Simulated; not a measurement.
# Hf4Te4Ge4C, r2SCAN: a self-consistent calculation at fixed positions

Program: an electronic-structure code (development build), plane waves with its own PAW datasets. The cell is a crystal's, with a point defect. It was generated, and needn't be a real material.

## Input

Lengths are in Å, energies in eV and positions fractional. Keys for the starting density, mixing and convergence are left out.

```yaml
crystal:
  lattice:
    - [7.531302, 0.161373, 0.212905]
    - [0.080686, 3.990597, 0.084693]
    - [0.233811, 0.186018, 8.585905]
  atoms:
    - { symbol: Hf, position: [0.993466, 0.494559, 0.241175] }
    - { symbol: Hf, position: [0.504292, 0.501547, 0.242136] }
    - { symbol: Hf, position: [0.24624, 4.0e-06, 0.762977] }
    - { symbol: Hf, position: [0.754966, 0.986658, 0.759421] }
    - { symbol: Te, position: [0.001335, 0.510163, 0.619408] }
    - { symbol: Te, position: [0.50483, 0.491824, 0.618409] }
    - { symbol: Te, position: [0.251865, 0.993587, 0.376663] }
    - { symbol: Te, position: [0.752209, 0.984379, 0.374093] }
    - { symbol: Ge, position: [0.003818, 0.983373, 0.998041] }
    - { symbol: Ge, position: [0.503997, 0.986041, 0.999383] }
    - { symbol: Ge, position: [0.25351, 0.500088, 0.000233] }
    - { symbol: Ge, position: [0.755811, 0.496088, 0.994557] }
    - { symbol: C, position: [0.783312, 0.95783, 0.129506] }
kpoints:
  mp_grid: { grid: [3, 5, 2], shift: [0.0, 0.5, 0.5] }
magnetization:
  spin_polarized: false
scf:
  occupations: { method: fermi_dirac, width: 0.0635 }
  lower_state_search: "off"
hamiltonian:
  pseudopotentials: { kind: paw }
  xc: r2scan
total_charge: 2
basis:
  ecutwfc: 500
```

## Result

- Free energy: -108408.6297 eV per cell, -8339.1254 eV per atom (its zero depends on the PAW datasets)
- Energy extrapolated to zero smearing: -108408.5988 eV per cell
- Valence electrons: 226
- k-points at the start of the run: 15
- Spin: not polarised

Electrons near each atom are the smooth valence density's integral over a sphere (radii in Å: Hf 1.40, Te 1.40, Ge 1.40, C 1.06). The spheres may overlap, only waves up to 11 Å⁻¹ are summed, and the values aren't ionic charges.

| Atom | Electrons |
|---|---|
| Hf 1 | 23.85 |
| Hf 2 | 23.81 |
| Hf 3 | 23.78 |
| Hf 4 | 23.84 |
| Te 5 | 14.18 |
| Te 6 | 14.16 |
| Te 7 | 14.15 |
| Te 8 | 14.32 |
| Ge 9 | 13.35 |
| Ge 10 | 13.05 |
| Ge 11 | 13.02 |
| Ge 12 | 13.14 |
| C 13 | 3.74 |

Long-wave Fourier components of the smooth valence density, as its integral over the cell times exp(-iG·r), in electrons:

| h k l | d, Å | Re | Im |
|---|---|---|---|
| 0 0 1 | 8.570 | 18.8 | -2.82 |
| 1 0 0 | 7.518 | 2.25 | 5.42 |
| 1 0 1 | 5.810 | 4.26 | 2.74 |
| 1 0 -1 | 5.506 | -2.44 | 0.83 |
| 0 0 2 | 4.285 | -35.2 | -0.38 |
| 0 1 0 | 3.985 | 2.51 | 5.59 |
| 1 0 2 | 3.813 | 2.17 | -2.42 |
| 2 0 0 | 3.759 | -2.50 | 1.88 |
| 0 1 1 | 3.672 | 2.42 | 46.4 |
| 1 0 -2 | 3.639 | -4.18 | -1.54 |
| 1 1 0 | 3.581 | -1.20 | 1.70 |
| 0 1 -1 | 3.558 | 3.56 | -43.4 |
| 2 0 1 | 3.513 | -0.92 | -43.6 |
| 1 -1 0 | 3.465 | 3.97 | 0.14 |

This state isn't known to be the ground state.
